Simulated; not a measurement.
# Bi2Cd2Br2S4Se, PBE: a self-consistent calculation at fixed positions

Program: an electronic-structure code (development build), plane waves with its own PAW datasets. The cell is a crystal's, with a point defect. It was generated, and needn't be a real material.

## Input

Lengths are in Å, energies in eV and positions fractional. Keys for the starting density, mixing and convergence are left out.

```yaml
crystal:
  lattice:
    - [-0.016982, 4.112922, -0.054134]
    - [6.653971, -2.083926, -0.000913]
    - [0.224621, 0.128537, -9.9579]
  atoms:
    - { symbol: Bi, position: [0.257269, 0.555383, 0.319056] }
    - { symbol: Bi, position: [0.719564, 0.422246, 0.693429] }
    - { symbol: Cd, position: [0.959844, 0.01141, 0.493356] }
    - { symbol: Cd, position: [0.025102, 0.009808, 0.974413] }
    - { symbol: Br, position: [0.647907, 0.266765, 0.083213] }
    - { symbol: Br, position: [0.352599, 0.746871, 0.918726] }
    - { symbol: S, position: [0.901912, 0.82171, 0.254248] }
    - { symbol: S, position: [0.089309, 0.159964, 0.73298] }
    - { symbol: S, position: [0.336529, 0.712069, 0.544681] }
    - { symbol: S, position: [0.6529, 0.257786, 0.450214] }
    - { symbol: Se, position: [0.525839, 0.030788, 0.23752] }
kpoints:
  mp_grid: { grid: [5, 3, 2], shift: [0.0, 0.5, 0.5] }
magnetization:
  spin_polarized: false
scf:
  occupations: { method: fermi_dirac }
  lower_state_search: "off"
hamiltonian:
  pseudopotentials: { kind: paw }
  xc: pbe
basis:
  ecutwfc: 420
```

## Result

- Free energy: -55946.4118 eV per cell, -5086.0374 eV per atom (its zero depends on the PAW datasets)
- Energy extrapolated to zero smearing: -55946.3863 eV per cell
- Valence electrons: 124
- k-points at the start of the run: 15
- Spin: not polarised

Electrons near each atom are the smooth valence density's integral over a sphere (radii in Å: Bi 1.40, Cd 1.40, Br 1.40, S 1.32, Se 1.40). The spheres may overlap, only waves up to 11 Å⁻¹ are summed, and the values aren't ionic charges.

| Atom | Electrons |
|---|---|
| Bi 1 | 12.78 |
| Bi 2 | 12.67 |
| Cd 3 | 18.69 |
| Cd 4 | 18.60 |
| Br 5 | 6.26 |
| Br 6 | 6.07 |
| S 7 | 5.34 |
| S 8 | 5.31 |
| S 9 | 5.27 |
| S 10 | 5.33 |
| Se 11 | 15.33 |

Long-wave Fourier components of the smooth valence density, as its integral over the cell times exp(-iG·r), in electrons:

| h k l | d, Å | Re | Im |
|---|---|---|---|
| 0 0 1 | 9.954 | -9.99 | -12.8 |
| 0 1 0 | 6.643 | 30.0 | -6.49 |
| 0 1 1 | 5.596 | 16.3 | -10.0 |
| 0 1 -1 | 5.458 | 3.04 | 11.6 |
| 0 0 2 | 4.977 | 7.24 | 5.47 |
| 0 1 2 | 4.036 | 16.7 | 4.87 |
| 1 -1 0 | 3.938 | 6.49 | 3.07 |
| 0 1 -2 | 3.933 | 35.3 | -1.55 |
| 1 0 0 | 3.918 | 12.8 | 3.18 |
| 1 0 1 | 3.687 | -6.99 | 7.62 |
| 1 -1 1 | 3.683 | 10.9 | 6.53 |
| 1 -1 -1 | 3.640 | -8.50 | -21.3 |
| 1 0 -1 | 3.606 | 5.30 | -17.5 |
| 0 2 0 | 3.321 | 34.8 | -7.49 |

This state isn't known to be the ground state.
